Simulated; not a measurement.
# C4Ni5H4, r2SCAN: a self-consistent calculation at fixed positions

Program: an electronic-structure code (development build), plane waves with its own PAW datasets. The cell is a known structure type with other elements put in, then strained and with its atoms displaced. It was generated, and needn't be a real material.

## Input

Lengths are in Å, energies in eV and positions fractional. Keys for the starting density, mixing and convergence are left out.

```yaml
crystal:
  lattice:
    - [4.603155, 3.189392, -0.080858]
    - [4.554424, -3.119592, -0.102559]
    - [3.113195, 0.005806, -5.100015]
  atoms:
    - { symbol: C, position: [0.719566, 0.712415, 0.251618] }
    - { symbol: Ni, position: [0.32335, 0.34916, 0.539551] }
    - { symbol: C, position: [0.425632, 0.431209, 0.655692] }
    - { symbol: Ni, position: [0.704087, 0.700613, 0.655902] }
    - { symbol: Ni, position: [0.98509, 0.001402, 0.804227] }
    - { symbol: C, position: [0.926234, 0.896512, 0.1121] }
    - { symbol: Ni, position: [0.032641, 0.993508, 0.199918] }
    - { symbol: Ni, position: [0.365291, 0.35837, 0.937967] }
    - { symbol: C, position: [0.638544, 0.642729, 0.501568] }
    - { symbol: H, position: [0.131345, 0.128641, 0.682246] }
    - { symbol: H, position: [0.226101, 0.20238, 0.04497] }
    - { symbol: H, position: [0.639943, 0.651486, 0.128683] }
    - { symbol: H, position: [0.843873, 0.821772, 0.479666] }
kpoints:
  mp_grid: { grid: [4, 4, 4], shift: [0.5, 0.0, 0.0] }
magnetization:
  spin_polarized: false
scf:
  occupations: { method: fermi_dirac, width: 0.0111 }
  lower_state_search: "off"
hamiltonian:
  pseudopotentials: { kind: paw }
  xc: r2scan
basis:
  ecutwfc: 500
```

## Result

- Free energy: -30262.6890 eV per cell, -2327.8992 eV per atom (its zero depends on the PAW datasets)
- Energy extrapolated to zero smearing: -30262.6879 eV per cell
- Valence electrons: 110
- k-points at the start of the run: 32
- Spin: not polarised

Electrons near each atom are the smooth valence density's integral over a sphere (radii in Å: C 1.06, Ni 1.38, H 0.66). The spheres may overlap, only waves up to 11 Å⁻¹ are summed, and the values aren't ionic charges.

| Atom | Electrons |
|---|---|
| C 1 | 4.68 |
| Ni 2 | 18.77 |
| C 3 | 6.36 |
| Ni 4 | 19.39 |
| Ni 5 | 18.71 |
| C 6 | 6.69 |
| Ni 7 | 19.17 |
| Ni 8 | 18.97 |
| C 9 | 6.51 |
| H 10 | 1.44 |
| H 11 | 1.19 |
| H 12 | 0.73 |
| H 13 | 1.35 |

Long-wave Fourier components of the smooth valence density, as its integral over the cell times exp(-iG·r), in electrons:

| h k l | d, Å | Re | Im |
|---|---|---|---|
| 0 0 1 | 5.037 | -1.84 | 20.5 |
| 1 0 0 | 4.926 | 7.33 | -7.34 |
| 0 1 0 | 4.845 | 5.32 | -3.52 |
| 1 1 1 | 4.420 | 15.3 | -1.59 |
| 1 0 1 | 4.327 | 11.5 | -19.4 |
| 0 1 1 | 4.308 | 19.5 | -20.7 |
| 1 1 0 | 3.860 | 6.45 | 18.0 |
| 1 -1 0 | 3.154 | 81.0 | -1.25 |
| 1 0 -1 | 3.045 | 15.0 | 3.43 |
| 0 1 -1 | 3.013 | 12.9 | 3.30 |
| 1 1 2 | 2.960 | -34.2 | 33.5 |
| 2 1 1 | 2.764 | 4.25 | 14.2 |
| 1 2 1 | 2.730 | 8.74 | 16.8 |
| 1 -1 -1 | 2.682 | 3.54 | -20.4 |

This state isn't known to be the ground state.
